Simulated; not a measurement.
# Si2Mo10B4, r2SCAN: a self-consistent calculation at fixed positions

Program: an electronic-structure code (development build), plane waves with its own PAW datasets. The cell matches entry 1510768 of the Crystallography Open Database, at 1.017 times its volume per atom.

## Input

Lengths are in Å, energies in eV and positions fractional. Keys for the starting density, mixing and convergence are left out.

```yaml
crystal:
  lattice:
    - [0.0, 6.047442, 0.0]
    - [6.047442, 0.0, 0.0]
    - [3.023721, 3.023721, -5.547596]
  atoms:
    - { symbol: Si, position: [0.25, 0.25, 0.5] }
    - { symbol: Si, position: [0.75, 0.75, 0.5] }
    - { symbol: Mo, position: [0.803, 0.303, 0.714] }
    - { symbol: Mo, position: [0.303, 0.483, 0.714] }
    - { symbol: Mo, position: [0.483, 0.983, 0.714] }
    - { symbol: Mo, position: [0.983, 0.803, 0.714] }
    - { symbol: Mo, position: [0.697, 0.517, 0.286] }
    - { symbol: Mo, position: [0.197, 0.697, 0.286] }
    - { symbol: Mo, position: [0.017, 0.197, 0.286] }
    - { symbol: Mo, position: [0.517, 0.017, 0.286] }
    - { symbol: Mo, position: [0.0, 0.0, 0.0] }
    - { symbol: Mo, position: [0.5, 0.5, 0.0] }
    - { symbol: B, position: [0.875, 0.375, 0.0] }
    - { symbol: B, position: [0.375, 0.125, 0.0] }
    - { symbol: B, position: [0.125, 0.625, 0.0] }
    - { symbol: B, position: [0.625, 0.875, 0.0] }
kpoints:
  mp_grid: { grid: [4, 4, 3], shift: [0.0, 0.0, 0.0] }
magnetization:
  spin_polarized: false
scf:
  occupations: { method: gaussian, width: 0.0314 }
  lower_state_search: "off"
hamiltonian:
  pseudopotentials: { kind: paw }
  xc: r2scan
basis:
  ecutwfc: 500
```

## Result

- Free energy: -51586.9312 eV per cell, -3224.1832 eV per atom (its zero depends on the PAW datasets)
- Energy extrapolated to zero smearing: -51586.9279 eV per cell
- Valence electrons: 160
- k-points at the start of the run: 17
- Spin: not polarised

Electrons near each atom are the smooth valence density's integral over a sphere (radii in Å: Si 1.40, Mo 1.40, B 1.15). The spheres may overlap, only waves up to 11 Å⁻¹ are summed, and the values aren't ionic charges.

| Atom | Electrons |
|---|---|
| Si 1 | 4.13 |
| Si 2 | 4.13 |
| Mo 3 | 12.87 |
| Mo 4 | 12.88 |
| Mo 5 | 12.88 |
| Mo 6 | 12.88 |
| Mo 7 | 12.88 |
| Mo 8 | 12.87 |
| Mo 9 | 12.88 |
| Mo 10 | 12.88 |
| Mo 11 | 13.03 |
| Mo 12 | 13.03 |
| B 13 | 3.05 |
| B 14 | 3.05 |
| B 15 | 3.05 |
| B 16 | 3.05 |

Long-wave Fourier components of the smooth valence density, as its integral over the cell times exp(-iG·r), in electrons:

| h k l | d, Å | Re | Im |
|---|---|---|---|
| 0 0 1 | 5.548 | 6.29 | 0.00 |
| 1 1 1 | 4.276 | -2.85 | 0.00 |
| 1 -1 0 | 4.276 | -2.85 | 0.00 |
| 1 1 0 | 3.387 | 15.6 | 0.00 |
| 1 1 2 | 3.387 | 15.6 | 0.00 |
| 1 -1 1 | 3.387 | 15.6 | 0.00 |
| 1 -1 -1 | 3.387 | 15.6 | 0.00 |
| 0 2 1 | 3.024 | -8.62 | 0.00 |
| 2 0 1 | 3.024 | -8.62 | 0.00 |
| 0 0 2 | 2.774 | -30.1 | 0.00 |
| 0 2 0 | 2.655 | 17.0 | 0.00 |
| 0 2 2 | 2.655 | 17.0 | 0.00 |
| 2 0 0 | 2.655 | 17.0 | 0.00 |
| 2 0 2 | 2.655 | 17.0 | 0.00 |

This state isn't known to be the ground state.
